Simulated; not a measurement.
# SnRbI6, Hartree-Fock: a self-consistent calculation at fixed positions

Program: an electronic-structure code (development build), plane waves with its own PAW datasets. The cell is a crystal's, with a point defect. It was generated, and needn't be a real material.

## Input

Lengths are in Å, energies in eV and positions fractional. Keys for the starting density, mixing and convergence are left out.

```yaml
crystal:
  lattice:
    - [-0.225354, 5.841669, 5.995924]
    - [5.635233, -0.117783, 5.888353]
    - [5.700223, 5.799088, -0.182773]
  atoms:
    - { symbol: Sn, position: [0.987449, 0.003807, 0.028868] }
    - { symbol: Rb, position: [0.713565, 0.768696, 0.76304] }
    - { symbol: I, position: [0.713127, 0.302834, 0.214512] }
    - { symbol: I, position: [0.27052, 0.722474, 0.219148] }
    - { symbol: I, position: [0.314867, 0.73712, 0.775532] }
    - { symbol: I, position: [0.745571, 0.24611, 0.788866] }
    - { symbol: I, position: [0.239528, 0.21978, 0.795876] }
    - { symbol: I, position: [0.806044, 0.737346, 0.24358] }
kpoints:
  mp_grid: { grid: [2, 2, 2], shift: [0, 0, 0] }
magnetization:
  spin_polarized: false
scf:
  occupations: { method: fermi_dirac, width: 0.0219 }
hamiltonian:
  pseudopotentials: { kind: paw }
  xc: hf
total_charge: -1
basis:
  ecutwfc: 420
```

## Result

The hybrid ran on the mesh above. Its free energy and density were then corrected to a 3×3×3 mesh, by adding the change that a PBE run showed between the two meshes.

- Free energy: -53894.9527 eV per cell, -6736.8691 eV per atom (its zero depends on the PAW datasets)
- Valence electrons: 126
- k-points at the start of the run: 8
- Spin: not polarised

Electrons near each atom are the smooth valence density's integral over a sphere (radii in Å: Sn 1.40, Rb 1.40, I 1.40). The spheres may overlap, only waves up to 11 Å⁻¹ are summed, and the values aren't ionic charges.

| Atom | Electrons |
|---|---|
| Sn 1 | 11.94 |
| Rb 2 | 7.44 |
| I 3 | 15.14 |
| I 4 | 15.16 |
| I 5 | 15.18 |
| I 6 | 15.13 |
| I 7 | 15.13 |
| I 8 | 15.14 |

Long-wave Fourier components of the smooth valence density, as its integral over the cell times exp(-iG·r), in electrons:

| h k l | d, Å | Re | Im |
|---|---|---|---|
| 1 0 0 | 6.952 | 4.69 | 7.85 |
| 0 0 1 | 6.880 | 29.8 | 4.59 |
| 0 1 0 | 6.785 | 6.18 | 7.77 |
| 1 1 1 | 6.603 | 30.4 | -10.5 |
| 1 1 0 | 6.028 | 34.3 | -4.77 |
| 1 0 1 | 5.877 | 29.3 | -9.15 |
| 0 1 1 | 5.774 | 32.0 | 4.06 |
| 1 0 -1 | 4.276 | -9.67 | 7.36 |
| 0 1 -1 | 4.237 | -10.5 | -11.9 |
| 2 1 1 | 4.179 | -13.3 | 2.74 |
| 1 -1 0 | 4.178 | -7.94 | -0.83 |
| 1 2 1 | 4.070 | -9.60 | 8.51 |
| 1 1 2 | 4.062 | -5.53 | -6.20 |
| 1 1 -1 | 3.667 | 5.09 | 5.98 |

This state isn't known to be the ground state.
